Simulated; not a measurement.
# F6Br2, r2SCAN: a self-consistent calculation at fixed positions

Program: an electronic-structure code (development build), plane waves with its own PAW datasets. The cell is disordered. It was generated, and needn't be a real material.

## Input

Lengths are in Å, energies in eV and positions fractional. Keys for the starting density, mixing and convergence are left out.

```yaml
crystal:
  lattice:
    - [5.600038, 0.366127, -0.24328]
    - [-0.06946, 4.230804, -0.748987]
    - [0.768641, 0.026765, 5.427969]
  atoms:
    - { symbol: F, position: [0.501681, 0.93556, 0.376043] }
    - { symbol: F, position: [0.958863, 0.675124, 0.089553] }
    - { symbol: F, position: [0.354028, 0.607015, 0.081251] }
    - { symbol: F, position: [0.515105, 0.050609, 0.918266] }
    - { symbol: F, position: [0.800821, 0.226901, 0.139218] }
    - { symbol: F, position: [0.176078, 0.126153, 0.237925] }
    - { symbol: Br, position: [0.09525, 0.992071, 0.710217] }
    - { symbol: Br, position: [0.658334, 0.479197, 0.627058] }
kpoints:
  mp_grid: { grid: [3, 4, 4], shift: [0.5, 0.0, 0.0] }
magnetization:
  spin_polarized: false
scf:
  occupations: { method: fermi_dirac }
  lower_state_search: "off"
hamiltonian:
  pseudopotentials: { kind: paw }
  xc: r2scan
basis:
  ecutwfc: 500
```

## Result

- Free energy: -10421.4269 eV per cell, -1302.6784 eV per atom (its zero depends on the PAW datasets)
- Energy extrapolated to zero smearing: -10421.1866 eV per cell
- Valence electrons: 56
- k-points at the start of the run: 26
- Spin: not polarised

Electrons near each atom are the smooth valence density's integral over a sphere (radii in Å: F 0.96, Br 1.40). The spheres may overlap, only waves up to 11 Å⁻¹ are summed, and the values aren't ionic charges.

| Atom | Electrons |
|---|---|
| F 1 | 6.40 |
| F 2 | 6.38 |
| F 3 | 6.36 |
| F 4 | 6.41 |
| F 5 | 6.37 |
| F 6 | 6.37 |
| Br 7 | 5.45 |
| Br 8 | 5.43 |

Long-wave Fourier components of the smooth valence density, as its integral over the cell times exp(-iG·r), in electrons:

| h k l | d, Å | Re | Im |
|---|---|---|---|
| 1 0 0 | 5.575 | -4.23 | -1.08 |
| 0 0 1 | 5.370 | 12.0 | -11.0 |
| 0 1 0 | 4.223 | 9.03 | -0.97 |
| 1 0 1 | 4.096 | -0.07 | -3.46 |
| 1 0 -1 | 3.674 | 5.58 | 1.79 |
| 0 1 -1 | 3.647 | -1.48 | 1.82 |
| 1 1 0 | 3.492 | -0.10 | -4.86 |
| 1 -1 0 | 3.253 | -7.78 | -2.60 |
| 0 1 1 | 3.067 | -4.07 | -0.79 |
| 1 -1 1 | 3.066 | -0.67 | 4.19 |
| 1 1 -1 | 3.038 | 4.83 | 7.11 |
| 1 1 1 | 2.829 | -0.52 | 9.31 |
| 2 0 0 | 2.788 | 6.10 | 1.20 |
| 0 0 2 | 2.685 | -0.42 | -8.28 |

This state isn't known to be the ground state.
